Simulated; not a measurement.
# GdPd3Rh, PBE: a self-consistent calculation at fixed positions

Program: an electronic-structure code (development build), plane waves with its own PAW datasets. The cell is a known structure type with other elements put in, at an estimated volume. It was generated, and needn't be a real material.

## Input

Lengths are in Å, energies in eV and positions fractional. Keys for the starting density, mixing and convergence are left out.

```yaml
crystal:
  lattice:
    - [4.263409, 0.0, 0.0]
    - [0.0, 4.263409, 0.0]
    - [0.0, 0.0, 4.263409]
  atoms:
    - { symbol: Gd, position: [0.0, 0.0, 0.0] }
    - { symbol: Pd, position: [0.0, 0.5, 0.5] }
    - { symbol: Pd, position: [0.5, 0.0, 0.5] }
    - { symbol: Pd, position: [0.5, 0.5, 0.0] }
    - { symbol: Rh, position: [0.5, 0.5, 0.5] }
kpoints:
  mp_grid: { grid: [4, 4, 4], shift: [0.0, 0.0, 0.0] }
magnetization:
  spin_polarized: false
scf:
  occupations: { method: cold, width: 0.0389 }
  lower_state_search: "off"
hamiltonian:
  pseudopotentials: { kind: paw }
  xc: pbe
basis:
  ecutwfc: 420
```

## Result

- Free energy: -36638.1778 eV per cell, -7327.6356 eV per atom (its zero depends on the PAW datasets)
- Energy extrapolated to zero smearing: -36638.1743 eV per cell
- Valence electrons: 89
- k-points at the start of the run: 10
- Spin: not polarised

Electrons near each atom are the smooth valence density's integral over a sphere (radii in Å: Gd 1.40, Pd 1.40, Rh 1.40). The spheres may overlap, only waves up to 11 Å⁻¹ are summed, and the values aren't ionic charges.

| Atom | Electrons |
|---|---|
| Gd 1 | 15.97 |
| Pd 2 | 18.19 |
| Pd 3 | 18.19 |
| Pd 4 | 18.19 |
| Rh 5 | 18.61 |

Long-wave Fourier components of the smooth valence density, as its integral over the cell times exp(-iG·r), in electrons:

| h k l | d, Å | Re | Im |
|---|---|---|---|
| 0 0 1 | 4.263 | -14.3 | 0.00 |
| 0 1 0 | 4.263 | -14.3 | 0.00 |
| 1 0 0 | 4.263 | -14.3 | 0.00 |
| 0 1 1 | 3.015 | 9.61 | 0.00 |
| 0 1 -1 | 3.015 | 9.61 | 0.00 |
| 1 0 1 | 3.015 | 9.61 | 0.00 |
| 1 0 -1 | 3.015 | 9.61 | 0.00 |
| 1 1 0 | 3.015 | 9.61 | 0.00 |
| 1 -1 0 | 3.015 | 9.61 | 0.00 |
| 1 1 1 | 2.462 | 28.9 | 0.00 |
| 1 1 -1 | 2.462 | 28.9 | 0.00 |
| 1 -1 1 | 2.462 | 28.9 | 0.00 |
| 1 -1 -1 | 2.462 | 28.9 | 0.00 |
| 0 0 2 | 2.132 | 38.9 | 0.00 |

A later search on this cell and these settings reached a state 23 meV per atom lower, so the state above isn't the ground state.
